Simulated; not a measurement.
# Rb2OsO2Cl4, PBE: a self-consistent calculation at fixed positions

Program: an electronic-structure code (development build), plane waves with its own PAW datasets. The cell is a known structure type with other elements put in, then strained and with its atoms displaced. It was generated, and needn't be a real material.

## Input

Lengths are in Å, energies in eV and positions fractional. Keys for the starting density, mixing and convergence are left out.

```yaml
crystal:
  lattice:
    - [-3.623695, 3.695311, 4.581873]
    - [3.6159, -3.656154, 4.544369]
    - [3.59258, 3.625039, -4.550595]
  atoms:
    - { symbol: Rb, position: [0.745521, 0.229403, 0.482204] }
    - { symbol: Rb, position: [0.245457, 0.751749, 0.488551] }
    - { symbol: Os, position: [0.005807, 0.002581, 0.024296] }
    - { symbol: O, position: [0.199934, 0.213556, 0.00828] }
    - { symbol: O, position: [0.820489, 0.799362, 0.011119] }
    - { symbol: Cl, position: [0.229557, 0.245852, 0.476135] }
    - { symbol: Cl, position: [0.237647, 0.757628, 0.009748] }
    - { symbol: Cl, position: [0.759943, 0.75321, 0.521923] }
    - { symbol: Cl, position: [0.764713, 0.237136, 0.012093] }
kpoints:
  mp_grid: { grid: [3, 3, 4], shift: [0.0, 0.5, 0.0] }
magnetization:
  spin_polarized: false
scf:
  occupations: { method: fermi_dirac }
  lower_state_search: "off"
hamiltonian:
  pseudopotentials: { kind: paw }
  xc: pbe
basis:
  ecutwfc: 420
```

## Result

- Free energy: -23378.3859 eV per cell, -2597.5984 eV per atom (its zero depends on the PAW datasets)
- Energy extrapolated to zero smearing: -23378.3851 eV per cell
- Valence electrons: 74
- k-points at the start of the run: 19
- Spin: not polarised

Electrons near each atom are the smooth valence density's integral over a sphere (radii in Å: Rb 1.40, Os 1.40, O 0.95, Cl 1.28). The spheres may overlap, only waves up to 11 Å⁻¹ are summed, and the values aren't ionic charges.

| Atom | Electrons |
|---|---|
| Rb 1 | 7.45 |
| Rb 2 | 7.45 |
| Os 3 | 15.40 |
| O 4 | 5.48 |
| O 5 | 5.67 |
| Cl 6 | 6.27 |
| Cl 7 | 6.21 |
| Cl 8 | 6.18 |
| Cl 9 | 6.21 |

Long-wave Fourier components of the smooth valence density, as its integral over the cell times exp(-iG·r), in electrons:

| h k l | d, Å | Re | Im |
|---|---|---|---|
| 1 0 0 | 5.734 | 19.4 | -0.73 |
| 0 1 -1 | 5.686 | 17.4 | 1.80 |
| 1 0 -1 | 5.661 | 18.2 | 1.46 |
| 0 1 0 | 5.652 | 18.1 | -0.28 |
| 1 -1 0 | 5.158 | 10.5 | 0.49 |
| 0 0 1 | 5.114 | 10.4 | -4.63 |
| 1 1 -1 | 4.563 | 12.1 | 2.74 |
| 1 -1 1 | 3.660 | 12.9 | -1.49 |
| 1 -1 -1 | 3.604 | 12.7 | -0.12 |
| 2 0 -1 | 3.430 | 12.7 | 0.96 |
| 1 1 0 | 3.413 | 12.0 | 0.84 |
| 0 2 -1 | 3.405 | 11.2 | 0.77 |
| 1 1 -2 | 3.397 | 11.4 | 2.44 |
| 2 -1 0 | 3.091 | 12.1 | -0.75 |

This state isn't known to be the ground state.
